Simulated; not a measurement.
# HoGa2, PBE: a self-consistent calculation at fixed positions

Program: an electronic-structure code (development build), plane waves with its own PAW datasets. The cell is a known structure type with other elements put in, at an estimated volume. It was generated, and needn't be a real material.

## Input

Lengths are in Å, energies in eV and positions fractional. Keys for the starting density, mixing and convergence are left out.

```yaml
crystal:
  lattice:
    - [0.0, 3.134022, 3.134022]
    - [3.134022, 0.0, 3.134022]
    - [3.134022, 3.134022, 0.0]
  atoms:
    - { symbol: Ho, position: [0.0, 0.0, 0.0] }
    - { symbol: Ga, position: [0.25, 0.25, 0.25] }
    - { symbol: Ga, position: [0.75, 0.75, 0.75] }
kpoints:
  mp_grid: { grid: [5, 5, 5], shift: [0.0, 0.0, 0.0] }
magnetization:
  spin_polarized: false
scf:
  occupations: { method: fermi_dirac }
  lower_state_search: "off"
hamiltonian:
  pseudopotentials: { kind: paw }
  xc: pbe
basis:
  ecutwfc: 420
```

## Result

- Free energy: -18882.8125 eV per cell, -6294.2708 eV per atom (its zero depends on the PAW datasets)
- Energy extrapolated to zero smearing: -18882.5267 eV per cell
- Valence electrons: 47
- k-points at the start of the run: 10
- Spin: not polarised

Electrons near each atom are the smooth valence density's integral over a sphere (radii in Å: Ho 1.40, Ga 1.40). The spheres may overlap, only waves up to 11 Å⁻¹ are summed, and the values aren't ionic charges.

| Atom | Electrons |
|---|---|
| Ho 1 | 19.33 |
| Ga 2 | 12.23 |
| Ga 3 | 12.23 |

Long-wave Fourier components of the smooth valence density, as its integral over the cell times exp(-iG·r), in electrons:

| h k l | d, Å | Re | Im |
|---|---|---|---|
| 0 0 1 | 3.619 | 15.2 | 0.00 |
| 0 1 0 | 3.619 | 15.2 | 0.00 |
| 1 0 0 | 3.619 | 15.2 | 0.00 |
| 1 1 1 | 3.619 | 15.2 | 0.00 |
| 0 1 1 | 3.134 | -4.56 | 0.00 |
| 1 0 1 | 3.134 | -4.56 | 0.00 |
| 1 1 0 | 3.134 | -4.56 | 0.00 |
| 0 1 -1 | 2.216 | 25.5 | 0.00 |
| 1 0 -1 | 2.216 | 25.5 | 0.00 |
| 1 1 2 | 2.216 | 25.5 | 0.00 |
| 1 2 1 | 2.216 | 25.5 | 0.00 |
| 1 -1 0 | 2.216 | 25.5 | 0.00 |
| 2 1 1 | 2.216 | 25.5 | 0.00 |
| 0 1 2 | 1.890 | 8.71 | 0.00 |

This state isn't known to be the ground state.
